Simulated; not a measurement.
# Ce2Sn6, r2SCAN: a self-consistent calculation at fixed positions

Program: an electronic-structure code (development build), plane waves with its own PAW datasets. The cell is strained, with displaced atoms. It was generated, and needn't be a real material.

## Input

Lengths are in Å, energies in eV and positions fractional. Keys for the starting density, mixing and convergence are left out.

```yaml
crystal:
  lattice:
    - [10.162584, -0.378261, -0.04817]
    - [-0.189131, 4.635258, 0.003244]
    - [-0.024085, 0.003244, 4.665505]
  atoms:
    - { symbol: Ce, position: [0.01871, 0.007158, 0.001938], spin: 1.0 }
    - { symbol: Ce, position: [0.50434, 0.976709, 0.934718], spin: 1.0 }
    - { symbol: Sn, position: [0.997472, 0.491833, 0.553384], spin: 0.0 }
    - { symbol: Sn, position: [0.523106, 0.434332, 0.449869], spin: 0.0 }
    - { symbol: Sn, position: [0.241965, 0.016655, 0.500253], spin: 0.0 }
    - { symbol: Sn, position: [0.75129, 0.043409, 0.541383], spin: 0.0 }
    - { symbol: Sn, position: [0.278106, 0.508728, 0.046842], spin: 0.0 }
    - { symbol: Sn, position: [0.738141, 0.589203, 0.985796], spin: 0.0 }
kpoints:
  mp_grid: { grid: [2, 4, 4], shift: [0.5, 0.0, 0.0] }
magnetization:
  spin_polarized: true
scf:
  occupations: { method: methfessel_paxton, width: 0.1635 }
hamiltonian:
  pseudopotentials: { kind: paw }
  xc: r2scan
basis:
  ecutwfc: 500
```

## Result

- Free energy: -49414.2696 eV per cell, -6176.7837 eV per atom (its zero depends on the PAW datasets)
- Energy extrapolated to zero smearing: -49414.2698 eV per cell
- Valence electrons: 108
- k-points at the start of the run: 16
- Spin: collinear
- Total spin moment of the cell: about 2.4 μB

Electrons near each atom are the smooth valence density's integral over a sphere (radii in Å: Ce 1.40, Sn 1.40). The spheres may overlap, only waves up to 11 Å⁻¹ are summed, and the values aren't ionic charges. The spin moments are the program's own, from other spheres that don't overlap.

| Atom | Electrons | Spin moment, μB |
|---|---|---|
| Ce 1 | 9.35 | 1.00 |
| Ce 2 | 9.41 | 0.96 |
| Sn 3 | 12.25 | 0.03 |
| Sn 4 | 12.29 | 0.02 |
| Sn 5 | 12.23 | 0.02 |
| Sn 6 | 12.25 | 0.03 |
| Sn 7 | 12.23 | 0.02 |
| Sn 8 | 12.25 | 0.02 |

Long-wave Fourier components of the smooth valence density, as its integral over the cell times exp(-iG·r), in electrons:

| h k l | d, Å | Re | Im |
|---|---|---|---|
| 1 0 0 | 10.138 | -2.46 | 1.30 |
| 2 0 0 | 5.069 | -5.77 | -3.99 |
| 0 0 1 | 4.665 | -5.89 | 3.91 |
| 0 1 0 | 4.625 | -4.23 | -1.79 |
| 1 -1 0 | 4.337 | 4.87 | -2.71 |
| 1 0 -1 | 4.254 | 3.59 | -5.49 |
| 1 0 1 | 4.222 | -8.79 | 2.73 |
| 1 1 0 | 4.089 | -0.59 | 0.58 |
| 2 -1 0 | 3.557 | -7.12 | 2.94 |
| 2 0 -1 | 3.450 | -5.88 | 1.20 |
| 2 0 1 | 3.416 | -5.49 | 4.83 |
| 3 0 0 | 3.379 | 5.47 | 1.64 |
| 2 1 0 | 3.291 | -8.52 | -7.29 |
| 0 1 1 | 3.286 | -7.82 | 18.3 |

This state isn't known to be the ground state. An open f shell has many self-consistent states, and a run often ends in a higher one.
